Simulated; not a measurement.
# Be2Si4Yb4, r2SCAN: a self-consistent calculation at fixed positions

Program: an electronic-structure code (development build), plane waves with its own PAW datasets. The cell is a known structure type with other elements put in, at an estimated volume. It was generated, and needn't be a real material.

## Input

Lengths are in Å, energies in eV and positions fractional. Keys for the starting density, mixing and convergence are left out.

```yaml
crystal:
  lattice:
    - [6.640339, 0.0, 0.0]
    - [0.0, 6.640339, 0.0]
    - [0.0, 0.0, 4.148126]
  atoms:
    - { symbol: Be, position: [0.0, 0.0, 0.0] }
    - { symbol: Be, position: [0.5, 0.5, 0.0] }
    - { symbol: Si, position: [0.376, 0.876, 0.0] }
    - { symbol: Si, position: [0.124, 0.376, 0.0] }
    - { symbol: Si, position: [0.624, 0.124, 0.0] }
    - { symbol: Si, position: [0.876, 0.624, 0.0] }
    - { symbol: Yb, position: [0.17689, 0.67689, 0.5] }
    - { symbol: Yb, position: [0.32311, 0.17689, 0.5] }
    - { symbol: Yb, position: [0.82311, 0.32311, 0.5] }
    - { symbol: Yb, position: [0.67689, 0.82311, 0.5] }
kpoints:
  mp_grid: { grid: [3, 3, 4], shift: [0.5, 0.5, 0.0] }
magnetization:
  spin_polarized: false
scf:
  occupations: { method: fermi_dirac, width: 0.1184 }
  lower_state_search: standard
hamiltonian:
  pseudopotentials: { kind: paw }
  xc: r2scan
basis:
  ecutwfc: 500
```

## Result

- Free energy: -57970.2100 eV per cell, -5797.0210 eV per atom (its zero depends on the PAW datasets)
- Energy extrapolated to zero smearing: -57969.8475 eV per cell
- Valence electrons: 116
- k-points at the start of the run: 9
- Spin: not polarised

Electrons near each atom are the smooth valence density's integral over a sphere (radii in Å: Be 1.31, Si 1.40, Yb 1.40). The spheres may overlap, only waves up to 11 Å⁻¹ are summed, and the values aren't ionic charges.

| Atom | Electrons |
|---|---|
| Be 1 | 1.55 |
| Be 2 | 1.55 |
| Si 3 | 3.56 |
| Si 4 | 3.56 |
| Si 5 | 3.56 |
| Si 6 | 3.56 |
| Yb 7 | 22.18 |
| Yb 8 | 22.18 |
| Yb 9 | 22.18 |
| Yb 10 | 22.18 |

Long-wave Fourier components of the smooth valence density, as its integral over the cell times exp(-iG·r), in electrons:

| h k l | d, Å | Re | Im |
|---|---|---|---|
| 1 1 0 | 4.695 | -18.4 | 0.00 |
| 1 -1 0 | 4.695 | -18.4 | 0.00 |
| 0 0 1 | 4.148 | -66.5 | 0.00 |
| 0 2 0 | 3.320 | -40.7 | 0.00 |
| 2 0 0 | 3.320 | -40.7 | 0.00 |
| 1 1 1 | 3.109 | 11.9 | 0.00 |
| 1 1 -1 | 3.109 | 11.9 | 0.00 |
| 1 -1 1 | 3.109 | 11.9 | 0.00 |
| 1 -1 -1 | 3.109 | 11.9 | 0.00 |
| 1 2 0 | 2.970 | -43.3 | 0.00 |
| 1 -2 0 | 2.970 | 43.3 | 0.00 |
| 2 1 0 | 2.970 | 43.3 | 0.00 |
| 2 -1 0 | 2.970 | -43.3 | 0.00 |
| 0 2 1 | 2.592 | 36.8 | 0.00 |

This state isn't known to be the ground state.
